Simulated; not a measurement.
# P6Sn2, PBE: a self-consistent calculation at fixed positions

Program: an electronic-structure code (development build), plane waves with its own PAW datasets. The cell is disordered. It was generated, and needn't be a real material.

## Input

Lengths are in Å, energies in eV and positions fractional. Keys for the starting density, mixing and convergence are left out.

```yaml
crystal:
  lattice:
    - [6.04523, -0.168417, 0.327188]
    - [0.130874, 4.556399, 0.013671]
    - [-0.112715, 0.308296, 6.123748]
  atoms:
    - { symbol: P, position: [0.436897, 0.534751, 0.607152] }
    - { symbol: P, position: [0.483513, 0.052381, 0.36] }
    - { symbol: P, position: [0.85701, 0.26492, 0.518549] }
    - { symbol: P, position: [0.122364, 0.241564, 0.872156] }
    - { symbol: P, position: [0.655682, 0.56303, 0.19913] }
    - { symbol: P, position: [0.001765, 0.753998, 0.685865] }
    - { symbol: Sn, position: [0.139248, 0.720795, 0.164242] }
    - { symbol: Sn, position: [0.57117, 0.021925, 0.87088] }
kpoints:
  mp_grid: { grid: [3, 4, 3], shift: [0.0, 0.0, 0.5] }
magnetization:
  spin_polarized: false
scf:
  occupations: { method: fermi_dirac }
  lower_state_search: "off"
hamiltonian:
  pseudopotentials: { kind: paw }
  xc: pbe
basis:
  ecutwfc: 420
```

## Result

- Free energy: -16578.4192 eV per cell, -2072.3024 eV per atom (its zero depends on the PAW datasets)
- Energy extrapolated to zero smearing: -16578.3484 eV per cell
- Valence electrons: 58
- k-points at the start of the run: 19
- Spin: not polarised

Electrons near each atom are the smooth valence density's integral over a sphere (radii in Å: P 1.39, Sn 1.40). The spheres may overlap, only waves up to 11 Å⁻¹ are summed, and the values aren't ionic charges.

| Atom | Electrons |
|---|---|
| P 1 | 4.15 |
| P 2 | 4.20 |
| P 3 | 4.19 |
| P 4 | 4.25 |
| P 5 | 4.19 |
| P 6 | 4.18 |
| Sn 7 | 12.03 |
| Sn 8 | 12.08 |

Long-wave Fourier components of the smooth valence density, as its integral over the cell times exp(-iG·r), in electrons:

| h k l | d, Å | Re | Im |
|---|---|---|---|
| 0 0 1 | 6.120 | 7.37 | 0.96 |
| 1 0 0 | 6.053 | -3.60 | -2.38 |
| 0 1 0 | 4.552 | 5.54 | 6.72 |
| 1 0 1 | 4.379 | -7.01 | -8.65 |
| 1 0 -1 | 4.232 | 4.93 | 3.00 |
| 0 1 1 | 3.748 | 14.3 | 11.3 |
| 1 -1 0 | 3.639 | -15.4 | -2.16 |
| 1 1 0 | 3.637 | -1.18 | 9.83 |
| 0 1 -1 | 3.564 | -3.10 | -3.19 |
| 1 1 1 | 3.216 | -4.68 | -3.22 |
| 1 -1 -1 | 3.158 | 0.61 | -2.53 |
| 1 -1 1 | 3.099 | -13.2 | 1.64 |
| 0 0 2 | 3.060 | -5.25 | 0.02 |
| 1 1 -1 | 3.044 | -4.34 | 12.8 |

This state isn't known to be the ground state.
